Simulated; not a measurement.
# Cu2F4, LDA with spin-orbit coupling: a self-consistent calculation at fixed positions

Program: an electronic-structure code (development build), plane waves with its own PAW datasets. The cell matches entry 9009094 of the Crystallography Open Database, at 0.986 times its volume per atom.

## Input

Lengths are in Å, energies in eV and positions fractional. Keys for the starting density, mixing and convergence are left out.

```yaml
crystal:
  lattice:
    - [4.56828601, 0.0, 0.0]
    - [0.0, 4.51852254, 0.0]
    - [-0.38379574, 0.0, 3.28193032]
  atoms:
    - { symbol: Cu, position: [0.0, 0.0, 0.0], spin: 1, spin_axis: [-0.50739, -0.49719, -0.70382] }
    - { symbol: Cu, position: [0.5, 0.5, 0.5], spin: 1, spin_axis: [-0.50739, -0.49719, -0.70382] }
    - { symbol: F, position: [0.3, 0.3, 0.044] }
    - { symbol: F, position: [0.2, 0.8, 0.456] }
    - { symbol: F, position: [0.7, 0.7, 0.956] }
    - { symbol: F, position: [0.8, 0.2, 0.544] }
kpoints:
  mp_grid: { grid: [4, 4, 6], shift: [0.5, 0.5, 0.5] }
magnetization:
  noncollinear: true
  spin_orbit: true
scf:
  occupations: { method: fermi_dirac }
hamiltonian:
  pseudopotentials: { kind: paw_fr }
  xc: lda
basis:
  ecutwfc: 420
```

## Result

- Free energy: -16284.7422 eV per cell, -2714.1237 eV per atom (its zero depends on the PAW datasets)
- Energy extrapolated to zero smearing: -16284.7010 eV per cell
- Valence electrons: 66
- k-points at the start of the run: 48
- Spin: spinor wavefunctions
- Total spin moment of the cell: about (0.0, 0.0, -0.2) μB

Electrons near each atom are the smooth valence density's integral over a sphere (radii in Å: Cu 1.40, F 0.96). The spheres may overlap, only waves up to 11 Å⁻¹ are summed, and the values aren't ionic charges. The spin moments are the program's own, under a smooth weight round each atom that overlaps its neighbours', so an atom can show some of a neighbour's spin and they needn't add up to the total.

| Atom | Electrons | Spin moment (x, y, z), μB |
|---|---|---|
| Cu 1 | 18.99 | -0.02, 0.48, -0.06 |
| Cu 2 | 18.99 | 0.01, -0.47, -0.10 |
| F 3 | 6.68 | 0.00, -0.01, -0.02 |
| F 4 | 6.68 | 0.00, 0.01, -0.02 |
| F 5 | 6.68 | 0.00, -0.01, -0.02 |
| F 6 | 6.68 | 0.00, 0.01, -0.02 |

Long-wave Fourier components of the smooth valence density, as its integral over the cell times exp(-iG·r), in electrons:

| h k l | d, Å | Re | Im |
|---|---|---|---|
| 1 1 0 | 3.202 | 31.6 | 0.00 |
| 1 -1 0 | 3.202 | 31.6 | 0.00 |
| 1 0 -1 | 2.819 | 27.2 | 0.00 |
| 0 1 1 | 2.655 | 21.2 | 0.00 |
| 0 1 -1 | 2.655 | 21.2 | 0.00 |
| 1 0 1 | 2.524 | 15.7 | 0.00 |
| 1 1 -1 | 2.392 | -17.7 | 0.00 |
| 1 -1 -1 | 2.392 | 17.7 | 0.00 |
| 2 0 0 | 2.269 | 10.5 | 0.00 |
| 0 2 0 | 2.259 | 10.5 | 0.00 |
| 1 1 1 | 2.203 | -13.8 | 0.00 |
| 1 -1 1 | 2.203 | 13.8 | 0.00 |
| 2 1 0 | 2.027 | 9.03 | 0.00 |
| 2 -1 0 | 2.027 | -9.03 | 0.00 |

This state isn't known to be the ground state.
